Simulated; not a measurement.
# Be2K2F8Pb, a composed functional: a self-consistent calculation at fixed positions

Program: an electronic-structure code (development build), plane waves with its own PAW datasets. The cell is strained, with displaced atoms. It was generated, and needn't be a real material.

## Input

Lengths are in Å, energies in eV and positions fractional. Keys for the starting density, mixing and convergence are left out.

```yaml
crystal:
  lattice:
    - [5.708649, -0.134289, 0.034315]
    - [-2.970622, 4.88785, 0.015773]
    - [-2.850105, 1.721675, 7.023171]
  atoms:
    - { symbol: Be, position: [0.417562, 0.613481, 0.23842] }
    - { symbol: Be, position: [0.585008, 0.419471, 0.785707] }
    - { symbol: K, position: [0.168874, 0.80907, 0.61326] }
    - { symbol: K, position: [0.769402, 0.204232, 0.384467] }
    - { symbol: F, position: [0.326581, 0.660771, 0.976003] }
    - { symbol: F, position: [0.640431, 0.336116, 0.02185] }
    - { symbol: Pb, position: [0.953976, 0.940133, 0.01054] }
    - { symbol: F, position: [0.284095, 0.737319, 0.293377] }
    - { symbol: F, position: [0.28257, 0.254625, 0.293796] }
    - { symbol: F, position: [0.741798, 0.718123, 0.303157] }
    - { symbol: F, position: [0.723152, 0.281727, 0.6978] }
    - { symbol: F, position: [0.283696, 0.29411, 0.695823] }
    - { symbol: F, position: [0.720284, 0.715604, 0.701678] }
kpoints:
  mp_grid: { grid: [4, 4, 3], shift: [0.0, 0.0, 0.0] }
magnetization:
  spin_polarized: false
scf:
  occupations: { method: fermi_dirac }
  lower_state_search: "off"
hamiltonian:
  pseudopotentials: { kind: paw }
  xc: { exchange: r2scan, correlation: pbe }
basis:
  ecutwfc: 500
```

## Result

- Free energy: -21685.5972 eV per cell, -1668.1229 eV per atom (its zero depends on the PAW datasets)
- Energy extrapolated to zero smearing: -21685.5972 eV per cell
- Valence electrons: 92
- k-points at the start of the run: 26
- Spin: not polarised

Electrons near each atom are the smooth valence density's integral over a sphere (radii in Å: Be 1.31, K 1.40, F 0.96, Pb 1.40). The spheres may overlap, only waves up to 11 Å⁻¹ are summed, and the values aren't ionic charges.

| Atom | Electrons |
|---|---|
| Be 1 | 4.47 |
| Be 2 | 5.92 |
| K 3 | 7.85 |
| K 4 | 7.84 |
| F 5 | 6.72 |
| F 6 | 6.76 |
| Pb 7 | 11.56 |
| F 8 | 6.80 |
| F 9 | 6.76 |
| F 10 | 6.80 |
| F 11 | 6.75 |
| F 12 | 6.83 |
| F 13 | 6.85 |

Long-wave Fourier components of the smooth valence density, as its integral over the cell times exp(-iG·r), in electrons:

| h k l | d, Å | Re | Im |
|---|---|---|---|
| 0 0 1 | 7.028 | 1.63 | -0.86 |
| 1 -1 -1 | 4.874 | 1.55 | 0.36 |
| 1 0 0 | 4.706 | -1.64 | 3.14 |
| 0 1 0 | 4.681 | -1.02 | 3.56 |
| 1 -1 0 | 4.535 | 8.36 | -6.13 |
| 0 1 1 | 4.404 | 4.19 | 1.03 |
| 1 0 -1 | 4.346 | 4.32 | 0.54 |
| 1 -1 -2 | 3.626 | 2.69 | 2.96 |
| 1 0 1 | 3.584 | -2.55 | 1.28 |
| 0 1 -1 | 3.531 | -2.55 | 5.83 |
| 0 0 2 | 3.514 | -8.95 | -1.71 |
| 1 -1 1 | 3.233 | 10.8 | 1.78 |
| 0 1 2 | 3.195 | 7.88 | 2.37 |
| 1 0 -2 | 3.143 | 8.93 | 4.12 |

This state isn't known to be the ground state.
